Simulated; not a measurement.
# SeZn2O2, PBE: a self-consistent calculation at fixed positions

Program: an electronic-structure code (development build), plane waves with its own PAW datasets. The cell is a known structure type with other elements put in, then strained and with its atoms displaced. It was generated, and needn't be a real material.

## Input

Lengths are in Å, energies in eV and positions fractional. Keys for the starting density, mixing and convergence are left out.

```yaml
crystal:
  lattice:
    - [-0.007283, 3.350683, 0.00047]
    - [3.368828, -0.007283, 0.002667]
    - [1.676587, 1.670963, -5.279955]
  atoms:
    - { symbol: Se, position: [0.003892, 0.989992, 0.00277] }
    - { symbol: Zn, position: [0.344824, 0.340752, 0.288679] }
    - { symbol: Zn, position: [0.621611, 0.628387, 0.697604] }
    - { symbol: O, position: [0.502313, 0.994086, 0.014537] }
    - { symbol: O, position: [0.007971, 0.489712, 0.995373] }
kpoints:
  mp_grid: { grid: [6, 6, 4], shift: [0.0, 0.0, 0.0] }
magnetization:
  spin_polarized: false
scf:
  occupations: { method: cold, width: 0.1022 }
  lower_state_search: "off"
hamiltonian:
  pseudopotentials: { kind: paw }
  xc: pbe
basis:
  ecutwfc: 420
```

## Result

- Free energy: -13230.9029 eV per cell, -2646.1806 eV per atom (its zero depends on the PAW datasets)
- Energy extrapolated to zero smearing: -13230.9036 eV per cell
- Valence electrons: 52
- k-points at the start of the run: 76
- Spin: not polarised

Electrons near each atom are the smooth valence density's integral over a sphere (radii in Å: Se 1.40, Zn 1.40, O 0.95). The spheres may overlap, only waves up to 11 Å⁻¹ are summed, and the values aren't ionic charges.

| Atom | Electrons |
|---|---|
| Se 1 | 18.35 |
| Zn 2 | 11.22 |
| Zn 3 | 11.12 |
| O 4 | 6.13 |
| O 5 | 6.11 |

Long-wave Fourier components of the smooth valence density, as its integral over the cell times exp(-iG·r), in electrons:

| h k l | d, Å | Re | Im |
|---|---|---|---|
| 0 0 1 | 5.282 | 18.5 | -0.82 |
| 0 1 0 | 3.211 | 0.57 | -0.45 |
| 0 1 1 | 3.208 | 1.33 | -1.56 |
| 1 0 0 | 3.194 | 0.13 | -1.63 |
| 1 0 1 | 3.194 | 1.84 | -1.50 |
| 0 0 2 | 2.641 | 4.72 | -1.97 |
| 0 1 -1 | 2.436 | 22.9 | 1.82 |
| 0 1 2 | 2.432 | 22.9 | 1.78 |
| 1 0 -1 | 2.428 | 22.7 | 0.17 |
| 1 0 2 | 2.427 | 23.1 | 2.93 |
| 1 -1 0 | 2.381 | 16.5 | -0.09 |
| 1 1 1 | 2.370 | 15.9 | 3.81 |
| 1 -1 1 | 2.171 | -2.61 | -0.34 |
| 1 -1 -1 | 2.170 | -1.70 | -0.13 |

This state isn't known to be the ground state.
